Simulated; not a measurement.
# As2EuMn2, a composed functional: a self-consistent calculation at fixed positions

Program: an electronic-structure code (development build), plane waves with its own PAW datasets. The cell is a slab in vacuum. It was generated, and needn't be a real material.

## Input

Lengths are in Å, energies in eV and positions fractional. Keys for the starting density, mixing and convergence are left out.

```yaml
crystal:
  lattice:
    - [7.271561, 0.0, 0.0]
    - [0.182244, -4.320757, 0.0]
    - [0.0, 0.0, 12.591931]
  atoms:
    - { symbol: As, position: [0.269006, 0.848901, 0.150665], spin: 0.0 }
    - { symbol: As, position: [0.736689, 0.390189, 0.042395], spin: 0.0 }
    - { symbol: Eu, position: [0.994794, 0.367429, 0.23453], spin: 7.0 }
    - { symbol: Mn, position: [0.642006, 0.939587, 0.133599], spin: -4.5 }
    - { symbol: Mn, position: [0.382126, 0.432938, 0.061899], spin: 4.5 }
kpoints:
  mp_grid: { grid: [3, 4, 1], shift: [0.5, 0.5, 0.0] }
magnetization:
  spin_polarized: true
scf:
  occupations: { method: cold, width: 0.0536 }
hamiltonian:
  pseudopotentials: { kind: paw }
  xc: { exchange: r2scan, correlation: pbesol }
basis:
  ecutwfc: 500
```

## Result

- Free energy: -26347.2778 eV per cell, -5269.4556 eV per atom (its zero depends on the PAW datasets)
- Energy extrapolated to zero smearing: -26347.2778 eV per cell
- Valence electrons: 77
- k-points at the start of the run: 6
- Spin: collinear
- Total spin moment of the cell: about 7.0 μB

Electrons near each atom are the smooth valence density's integral over a sphere (radii in Å: As 1.40, Eu 1.40, Mn 1.40). The spheres may overlap, only waves up to 11 Å⁻¹ are summed, and the values aren't ionic charges. The spin moments are the program's own, from other spheres that don't overlap.

| Atom | Electrons | Spin moment, μB |
|---|---|---|
| As 1 | 14.24 | -0.06 |
| As 2 | 14.14 | 0.02 |
| Eu 3 | 14.79 | 6.90 |
| Mn 4 | 13.95 | -4.11 |
| Mn 5 | 14.06 | 3.93 |

Long-wave Fourier components of the smooth valence density, as its integral over the cell times exp(-iG·r), in electrons:

| h k l | d, Å | Re | Im |
|---|---|---|---|
| 0 0 1 | 12.592 | 47.8 | -48.3 |
| 1 0 0 | 7.265 | -6.86 | 1.96 |
| 0 0 2 | 6.296 | 1.30 | -45.8 |
| 1 0 1 | 6.293 | -18.0 | 1.48 |
| 1 0 -1 | 6.293 | -12.6 | 6.48 |
| 1 0 2 | 4.758 | -20.5 | 21.2 |
| 1 0 -2 | 4.758 | -17.3 | -6.21 |
| 0 1 0 | 4.321 | -10.4 | -7.37 |
| 0 0 3 | 4.197 | -12.0 | -18.6 |
| 0 1 1 | 4.087 | -9.80 | -3.33 |
| 0 1 -1 | 4.087 | -6.77 | -4.86 |
| 1 1 0 | 3.784 | 3.92 | -8.66 |
| 1 -1 0 | 3.647 | -16.9 | 7.58 |
| 1 0 3 | 3.634 | 2.41 | 32.1 |

This state isn't known to be the ground state.
